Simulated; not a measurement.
# LuMg6Ge6, PBE: a self-consistent calculation at fixed positions

Program: an electronic-structure code (development build), plane waves with its own PAW datasets. The cell is a known structure type with other elements put in, then strained and with its atoms displaced. It was generated, and needn't be a real material.

## Input

Lengths are in Å, energies in eV and positions fractional. Keys for the starting density, mixing and convergence are left out.

```yaml
crystal:
  lattice:
    - [5.242688, 0.027229, 0.073476]
    - [-2.597763, 4.532884, 0.086298]
    - [0.114701, 0.221781, 8.253886]
  atoms:
    - { symbol: Lu, position: [0.967727, 0.989302, 0.006791] }
    - { symbol: Mg, position: [0.478939, 0.013374, 0.258401] }
    - { symbol: Mg, position: [0.48504, 0.472755, 0.250601] }
    - { symbol: Mg, position: [0.043432, 0.542453, 0.244524] }
    - { symbol: Mg, position: [0.949372, 0.455717, 0.747963] }
    - { symbol: Mg, position: [0.488975, 0.437317, 0.763064] }
    - { symbol: Mg, position: [0.475258, 0.016982, 0.717348] }
    - { symbol: Ge, position: [0.284587, 0.619845, 0.48105] }
    - { symbol: Ge, position: [0.763862, 0.389579, 0.494949] }
    - { symbol: Ge, position: [0.317688, 0.593121, 0.010648] }
    - { symbol: Ge, position: [0.658366, 0.29429, 0.014168] }
    - { symbol: Ge, position: [0.982516, 0.00586, 0.363648] }
    - { symbol: Ge, position: [0.011749, 0.995956, 0.696864] }
kpoints:
  mp_grid: { grid: [4, 4, 3], shift: [0.5, 0.5, 0.5] }
magnetization:
  spin_polarized: false
scf:
  occupations: { method: fermi_dirac }
  lower_state_search: "off"
hamiltonian:
  pseudopotentials: { kind: paw }
  xc: pbe
basis:
  ecutwfc: 420
```

## Result

- Free energy: -52037.4614 eV per cell, -4002.8816 eV per atom (its zero depends on the PAW datasets)
- Energy extrapolated to zero smearing: -52037.3817 eV per cell
- Valence electrons: 169
- k-points at the start of the run: 24
- Spin: not polarised

Electrons near each atom are the smooth valence density's integral over a sphere (radii in Å: Lu 1.40, Mg 1.40, Ge 1.40). The spheres may overlap, only waves up to 11 Å⁻¹ are summed, and the values aren't ionic charges.

| Atom | Electrons |
|---|---|
| Lu 1 | 23.15 |
| Mg 2 | 9.58 |
| Mg 3 | 9.68 |
| Mg 4 | 9.85 |
| Mg 5 | 9.73 |
| Mg 6 | 9.61 |
| Mg 7 | 9.51 |
| Ge 8 | 13.34 |
| Ge 9 | 13.38 |
| Ge 10 | 13.32 |
| Ge 11 | 13.37 |
| Ge 12 | 12.98 |
| Ge 13 | 13.26 |

Long-wave Fourier components of the smooth valence density, as its integral over the cell times exp(-iG·r), in electrons:

| h k l | d, Å | Re | Im |
|---|---|---|---|
| 0 0 1 | 8.242 | 9.10 | -2.77 |
| 1 0 0 | 4.558 | 13.7 | 0.55 |
| 0 1 0 | 4.541 | -1.86 | -9.37 |
| 1 -1 0 | 4.521 | 3.32 | 0.29 |
| 0 0 2 | 4.121 | 6.39 | 0.56 |
| 1 0 1 | 4.077 | -2.86 | 5.14 |
| 0 1 1 | 4.071 | 16.3 | 0.40 |
| 1 -1 -1 | 3.969 | 9.65 | 0.43 |
| 1 -1 1 | 3.959 | 21.5 | 6.22 |
| 1 0 -1 | 3.905 | 4.49 | -0.08 |
| 0 1 -1 | 3.890 | 4.42 | -7.24 |
| 1 0 2 | 3.137 | 11.9 | 9.94 |
| 0 1 2 | 3.137 | -4.69 | 1.68 |
| 1 -1 -2 | 3.050 | 5.80 | 7.09 |

This state isn't known to be the ground state.
